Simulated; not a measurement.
# O2Cs2Hg, a composed functional: a self-consistent calculation at fixed positions

Program: an electronic-structure code (development build), plane waves with its own PAW datasets. The cell is a known structure type with other elements put in, at an estimated volume. It was generated, and needn't be a real material.

## Input

Lengths are in Å, energies in eV and positions fractional. Keys for the starting density, mixing and convergence are left out.

```yaml
crystal:
  lattice:
    - [0.0, 4.16877, 0.0]
    - [4.16877, 0.0, 0.0]
    - [2.084385, 2.084385, -7.161604]
  atoms:
    - { symbol: O, position: [0.138, 0.138, 0.724] }
    - { symbol: O, position: [0.862, 0.862, 0.276] }
    - { symbol: Cs, position: [0.338, 0.338, 0.324] }
    - { symbol: Cs, position: [0.662, 0.662, 0.676] }
    - { symbol: Hg, position: [0.0, 0.0, 0.0] }
kpoints:
  mp_grid: { grid: [5, 5, 3], shift: [0.5, 0.5, 0.5] }
magnetization:
  spin_polarized: false
scf:
  occupations: { method: gaussian, width: 0.0542 }
  lower_state_search: "off"
hamiltonian:
  pseudopotentials: { kind: paw }
  xc: { exchange: r2scan, correlation: pbe }
basis:
  ecutwfc: 500
```

## Result

- Free energy: -26334.3873 eV per cell, -5266.8775 eV per atom (its zero depends on the PAW datasets)
- Energy extrapolated to zero smearing: -26334.3873 eV per cell
- Valence electrons: 50
- k-points at the start of the run: 24
- Spin: not polarised

Electrons near each atom are the smooth valence density's integral over a sphere (radii in Å: O 0.95, Cs 1.40, Hg 1.40). The spheres may overlap, only waves up to 11 Å⁻¹ are summed, and the values aren't ionic charges.

| Atom | Electrons |
|---|---|
| O 1 | 5.65 |
| O 2 | 5.65 |
| Cs 3 | 6.74 |
| Cs 4 | 6.74 |
| Hg 5 | 18.87 |

Long-wave Fourier components of the smooth valence density, as its integral over the cell times exp(-iG·r), in electrons:

| h k l | d, Å | Re | Im |
|---|---|---|---|
| 0 0 1 | 7.162 | 9.69 | 0.00 |
| 0 1 0 | 4.003 | 17.0 | 0.00 |
| 0 1 1 | 4.003 | 17.0 | 0.00 |
| 1 0 0 | 4.003 | 17.0 | 0.00 |
| 1 0 1 | 4.003 | 17.0 | 0.00 |
| 0 0 2 | 3.581 | -0.59 | 0.00 |
| 0 1 2 | 3.140 | 11.3 | 0.00 |
| 0 1 -1 | 3.140 | 11.3 | 0.00 |
| 1 0 2 | 3.140 | 11.3 | 0.00 |
| 1 0 -1 | 3.140 | 11.3 | 0.00 |
| 1 1 1 | 2.948 | 27.0 | 0.00 |
| 1 -1 0 | 2.948 | 27.0 | 0.00 |
| 1 1 0 | 2.726 | 7.91 | 0.00 |
| 1 1 2 | 2.726 | 7.91 | 0.00 |

This state isn't known to be the ground state.
